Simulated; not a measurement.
# KGe4F6Br, a composed functional: a self-consistent calculation at fixed positions

Program: an electronic-structure code (development build), plane waves with its own PAW datasets. The cell is a known structure type with other elements put in, at an estimated volume. It was generated, and needn't be a real material.

## Input

Lengths are in Å, energies in eV and positions fractional. Keys for the starting density, mixing and convergence are left out.

```yaml
crystal:
  lattice:
    - [5.280069, 0.0, 0.0]
    - [-2.640035, 4.572679, 0.0]
    - [0.0, 0.0, 8.994298]
  atoms:
    - { symbol: K, position: [0.0, 0.0, 0.5] }
    - { symbol: Ge, position: [0.33333, 0.66667, 0.20796] }
    - { symbol: Ge, position: [0.66666, 0.33333, 0.20796] }
    - { symbol: Ge, position: [0.33333, 0.66667, 0.79204] }
    - { symbol: Ge, position: [0.66667, 0.33334, 0.79204] }
    - { symbol: F, position: [0.5, 0.0, 0.3171] }
    - { symbol: F, position: [0.5, 0.5, 0.3171] }
    - { symbol: F, position: [0.0, 0.5, 0.3171] }
    - { symbol: F, position: [0.0, 0.5, 0.6829] }
    - { symbol: F, position: [0.5, 0.5, 0.6829] }
    - { symbol: F, position: [0.5, 0.0, 0.6829] }
    - { symbol: Br, position: [0.0, 0.0, 0.0] }
kpoints:
  mp_grid: { grid: [4, 4, 2], shift: [0.0, 0.0, 0.5] }
magnetization:
  spin_polarized: false
scf:
  occupations: { method: fermi_dirac }
  lower_state_search: "off"
hamiltonian:
  pseudopotentials: { kind: paw }
  xc: { exchange: { rpw86: 0.16, b88: 0.84 }, correlation: vwn5 }
basis:
  ecutwfc: 420
```

## Result

- Free energy: -26698.0672 eV per cell, -2224.8389 eV per atom (its zero depends on the PAW datasets)
- Energy extrapolated to zero smearing: -26698.0138 eV per cell
- Valence electrons: 114
- k-points at the start of the run: 4
- Spin: not polarised

Electrons near each atom are the smooth valence density's integral over a sphere (radii in Å: K 1.40, Ge 1.40, F 0.96, Br 1.40). The spheres may overlap, only waves up to 11 Å⁻¹ are summed, and the values aren't ionic charges.

| Atom | Electrons |
|---|---|
| K 1 | 7.75 |
| Ge 2 | 13.90 |
| Ge 3 | 13.90 |
| Ge 4 | 13.90 |
| Ge 5 | 13.90 |
| F 6 | 6.86 |
| F 7 | 6.86 |
| F 8 | 6.86 |
| F 9 | 6.86 |
| F 10 | 6.86 |
| F 11 | 6.86 |
| Br 12 | 6.07 |

Long-wave Fourier components of the smooth valence density, as its integral over the cell times exp(-iG·r), in electrons:

| h k l | d, Å | Re | Im |
|---|---|---|---|
| 0 0 1 | 8.994 | -4.32 | 0.00 |
| 0 1 0 | 4.573 | -24.0 | 0.00 |
| 1 0 0 | 4.573 | -24.0 | 0.00 |
| 1 -1 0 | 4.573 | -24.0 | 0.00 |
| 0 0 2 | 4.497 | -52.4 | 0.00 |
| 0 1 1 | 4.076 | -2.73 | 0.00 |
| 0 1 -1 | 4.076 | -2.73 | 0.00 |
| 1 0 1 | 4.076 | -2.73 | 0.00 |
| 1 0 -1 | 4.076 | -2.73 | 0.00 |
| 1 -1 1 | 4.076 | -2.73 | 0.00 |
| 1 -1 -1 | 4.076 | -2.73 | 0.00 |
| 0 1 2 | 3.206 | 33.0 | 0.00 |
| 0 1 -2 | 3.206 | 33.0 | 0.00 |
| 1 0 2 | 3.206 | 33.0 | 0.00 |

This state isn't known to be the ground state.
